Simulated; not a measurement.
# Mg2C2Ni6, PBE +U: a self-consistent calculation at fixed positions

Program: an electronic-structure code (development build), plane waves with its own PAW datasets. The cell is strained, with displaced atoms. It was generated, and needn't be a real material.

## Input

Lengths are in Å, energies in eV and positions fractional. Keys for the starting density, mixing and convergence are left out.

```yaml
crystal:
  lattice:
    - [7.598452, 0.062276, -0.005967]
    - [0.031138, 3.688478, 0.015248]
    - [-0.002983, 0.015248, 3.746462]
  atoms:
    - { symbol: Mg, position: [0.994262, 0.999531, 0.021965] }
    - { symbol: Mg, position: [0.51397, 0.007514, 0.007148] }
    - { symbol: C, position: [0.250814, 0.490858, 0.537711] }
    - { symbol: C, position: [0.747644, 0.518728, 0.486623] }
    - { symbol: Ni, position: [0.991128, 0.500321, 0.494376] }
    - { symbol: Ni, position: [0.508889, 0.515846, 0.512683] }
    - { symbol: Ni, position: [0.246903, 0.002708, 0.49762] }
    - { symbol: Ni, position: [0.748877, 0.014976, 0.493545] }
    - { symbol: Ni, position: [0.248663, 0.485243, 0.985885] }
    - { symbol: Ni, position: [0.762936, 0.517648, 0.999961] }
kpoints:
  mp_grid: { grid: [3, 5, 5], shift: [0.5, 0.0, 0.5] }
magnetization:
  spin_polarized: true
  magnetic_field: 87.0
scf:
  occupations: { method: fermi_dirac, width: 0.0405 }
hamiltonian:
  pseudopotentials: { kind: paw }
  xc: pbe
  hubbard:
    projectors: all-electron-ortho-atomic
    sites: [{ species: Ni, l: d, u: 4.23, j: 0.43 }]
total_charge: -1
basis:
  ecutwfc: 420
```

## Result

- Free energy: -39362.5422 eV per cell, -3936.2542 eV per atom (its zero depends on the PAW datasets)
- Energy extrapolated to zero smearing: -39362.5316 eV per cell
- Valence electrons: 137
- k-points at the start of the run: 38
- Spin: collinear
- Total spin moment of the cell: about 0.0 μB

Electrons near each atom are the smooth valence density's integral over a sphere (radii in Å: Mg 1.40, C 1.06, Ni 1.38). The spheres may overlap, only waves up to 11 Å⁻¹ are summed, and the values aren't ionic charges. The spin moments are the program's own, from other spheres that don't overlap.

| Atom | Electrons | Spin moment, μB |
|---|---|---|
| Mg 1 | 9.43 | 0.00 |
| Mg 2 | 9.35 | 0.00 |
| C 3 | 4.35 | 0.00 |
| C 4 | 4.42 | 0.00 |
| Ni 5 | 18.47 | 0.01 |
| Ni 6 | 18.47 | 0.01 |
| Ni 7 | 18.54 | 0.00 |
| Ni 8 | 18.69 | 0.00 |
| Ni 9 | 18.59 | 0.01 |
| Ni 10 | 18.60 | 0.00 |

Long-wave Fourier components of the smooth valence density, as its integral over the cell times exp(-iG·r), in electrons:

| h k l | d, Å | Re | Im |
|---|---|---|---|
| 1 0 0 | 7.598 | 1.71 | 3.02 |
| 2 0 0 | 3.799 | -20.1 | 0.52 |
| 0 0 1 | 3.746 | -19.9 | 0.16 |
| 0 1 0 | 3.688 | -19.6 | -0.05 |
| 1 0 -1 | 3.362 | -1.42 | 1.63 |
| 1 0 1 | 3.358 | 3.63 | -3.07 |
| 1 1 0 | 3.340 | -3.41 | -1.57 |
| 1 -1 0 | 3.296 | 1.23 | 0.25 |
| 2 0 -1 | 2.670 | -8.37 | 3.33 |
| 2 1 0 | 2.668 | -8.70 | -1.09 |
| 2 0 1 | 2.665 | -8.02 | 0.49 |
| 0 1 1 | 2.639 | -8.34 | -4.01 |
| 2 -1 0 | 2.624 | -8.29 | -5.26 |
| 0 1 -1 | 2.618 | -8.29 | 3.89 |

This state isn't known to be the ground state.
